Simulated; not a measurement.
# K2Tb2S2O8, revPBE: a self-consistent calculation at fixed positions

Program: an electronic-structure code (development build), plane waves with its own PAW datasets. The cell is a known structure type with other elements put in, at an estimated volume. It was generated, and needn't be a real material.

## Input

Lengths are in Å, energies in eV and positions fractional. Keys for the starting density, mixing and convergence are left out.

```yaml
crystal:
  lattice:
    - [2.743413, 4.751727, 0.0]
    - [-2.743413, 4.751727, 0.0]
    - [0.0, 0.0, 9.120452]
  atoms:
    - { symbol: K, position: [0.0, 0.0, 0.0] }
    - { symbol: K, position: [0.0, 0.0, 0.5] }
    - { symbol: Tb, position: [0.33333, 0.33334, 0.311] }
    - { symbol: Tb, position: [0.66667, 0.66666, 0.811] }
    - { symbol: S, position: [0.33333, 0.33334, 0.70785] }
    - { symbol: S, position: [0.66667, 0.66666, 0.20785] }
    - { symbol: O, position: [0.33333, 0.33334, 0.5411] }
    - { symbol: O, position: [0.66667, 0.66666, 0.0411] }
    - { symbol: O, position: [0.3589, 0.0622, 0.7615] }
    - { symbol: O, position: [0.9378, 0.4211, 0.2615] }
    - { symbol: O, position: [0.5789, 0.3589, 0.7615] }
    - { symbol: O, position: [0.6411, 0.9378, 0.2615] }
    - { symbol: O, position: [0.0622, 0.5789, 0.7615] }
    - { symbol: O, position: [0.4211, 0.6411, 0.2615] }
kpoints:
  mp_grid: { grid: [4, 4, 2], shift: [0.0, 0.0, 0.0] }
magnetization:
  spin_polarized: false
scf:
  occupations: { method: fermi_dirac }
  lower_state_search: "off"
hamiltonian:
  pseudopotentials: { kind: paw }
  xc: revpbe
basis:
  ecutwfc: 420
```

## Result

- Free energy: -29332.0867 eV per cell, -2095.1491 eV per atom (its zero depends on the PAW datasets)
- Energy extrapolated to zero smearing: -29331.3092 eV per cell
- Valence electrons: 116
- k-points at the start of the run: 8
- Spin: not polarised

Electrons near each atom are the smooth valence density's integral over a sphere (radii in Å: K 1.40, Tb 1.40, S 1.32, O 0.95). The spheres may overlap, only waves up to 11 Å⁻¹ are summed, and the values aren't ionic charges.

| Atom | Electrons |
|---|---|
| K 1 | 7.84 |
| K 2 | 7.84 |
| Tb 3 | 17.67 |
| Tb 4 | 17.67 |
| S 5 | 9.60 |
| S 6 | 9.60 |
| O 7 | 5.95 |
| O 8 | 5.95 |
| O 9 | 5.99 |
| O 10 | 5.99 |
| O 11 | 5.99 |
| O 12 | 5.99 |
| O 13 | 5.99 |
| O 14 | 5.99 |

Long-wave Fourier components of the smooth valence density, as its integral over the cell times exp(-iG·r), in electrons:

| h k l | d, Å | Re | Im |
|---|---|---|---|
| 0 1 0 | 4.752 | -17.3 | 0.00 |
| 1 0 0 | 4.752 | -17.3 | 0.00 |
| 1 1 0 | 4.752 | -17.3 | 0.00 |
| 0 0 2 | 4.560 | -36.9 | 16.2 |
| 0 1 1 | 4.214 | -8.03 | 19.1 |
| 0 1 -1 | 4.214 | 8.03 | 19.1 |
| 1 0 1 | 4.214 | -8.03 | 19.1 |
| 1 0 -1 | 4.214 | 8.03 | 19.1 |
| 1 1 1 | 4.214 | 8.03 | -19.1 |
| 1 1 -1 | 4.214 | -8.03 | -19.1 |
| 0 1 2 | 3.290 | 23.5 | -5.88 |
| 0 1 -2 | 3.290 | 23.5 | 5.88 |
| 1 0 2 | 3.290 | 23.5 | -5.88 |
| 1 0 -2 | 3.290 | 23.5 | 5.88 |

This state isn't known to be the ground state.
